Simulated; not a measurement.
# Ru2Ce2Si2, a composed functional: a self-consistent calculation at fixed positions

Program: an electronic-structure code (development build), plane waves with its own PAW datasets. The cell is disordered. It was generated, and needn't be a real material.

## Input

Lengths are in Å, energies in eV and positions fractional. Keys for the starting density, mixing and convergence are left out.

```yaml
crystal:
  lattice:
    - [5.64, -0.531573, -0.403565]
    - [0.469728, 4.407767, -0.368662]
    - [-0.1139, -0.059223, 5.128494]
  atoms:
    - { symbol: Ru, position: [0.221543, 0.105381, 0.287572] }
    - { symbol: Ru, position: [0.362377, 0.615304, 0.005051] }
    - { symbol: Ce, position: [0.711159, 0.138583, 0.156915] }
    - { symbol: Ce, position: [0.818465, 0.590342, 0.702413] }
    - { symbol: Si, position: [0.367908, 0.043632, 0.739483] }
    - { symbol: Si, position: [0.247129, 0.626327, 0.484962] }
kpoints:
  mp_grid: { grid: [3, 4, 4], shift: [0.5, 0.5, 0.5] }
magnetization:
  spin_polarized: false
scf:
  occupations: { method: fermi_dirac }
  lower_state_search: "off"
hamiltonian:
  pseudopotentials: { kind: paw }
  xc:
    exchange: { pbe: { weight: 1.0, kappa: 0.977, mu: 0.2566 } }
    correlation: { pbe: { weight: 1.0, beta: 0.0511 } }
basis:
  ecutwfc: 420
```

## Result

- Free energy: -26369.3813 eV per cell, -4394.8969 eV per atom (its zero depends on the PAW datasets)
- Energy extrapolated to zero smearing: -26369.1663 eV per cell
- Valence electrons: 64
- k-points at the start of the run: 24
- Spin: not polarised

Electrons near each atom are the smooth valence density's integral over a sphere (radii in Å: Ru 1.40, Ce 1.40, Si 1.40). The spheres may overlap, only waves up to 11 Å⁻¹ are summed, and the values aren't ionic charges.

| Atom | Electrons |
|---|---|
| Ru 1 | 15.31 |
| Ru 2 | 15.20 |
| Ce 3 | 9.53 |
| Ce 4 | 9.42 |
| Si 5 | 3.65 |
| Si 6 | 3.74 |

Long-wave Fourier components of the smooth valence density, as its integral over the cell times exp(-iG·r), in electrons:

| h k l | d, Å | Re | Im |
|---|---|---|---|
| 1 0 0 | 5.655 | -6.84 | -12.3 |
| 0 0 1 | 5.085 | 9.61 | -10.0 |
| 0 1 0 | 4.427 | -0.34 | -0.13 |
| 1 0 -1 | 3.964 | 0.81 | -3.20 |
| 1 0 1 | 3.621 | -19.8 | -1.78 |
| 0 1 -1 | 3.509 | 6.77 | 18.8 |
| 1 1 0 | 3.502 | 4.06 | -6.33 |
| 1 -1 0 | 3.470 | 1.69 | 0.20 |
| 0 1 1 | 3.192 | -17.0 | -8.59 |
| 1 1 -1 | 3.079 | 15.1 | 8.64 |
| 1 -1 1 | 2.892 | -2.59 | 9.12 |
| 1 -1 -1 | 2.841 | -3.83 | 15.7 |
| 2 0 0 | 2.828 | -17.0 | 7.64 |
| 1 1 1 | 2.721 | 8.78 | 2.93 |

This state isn't known to be the ground state.
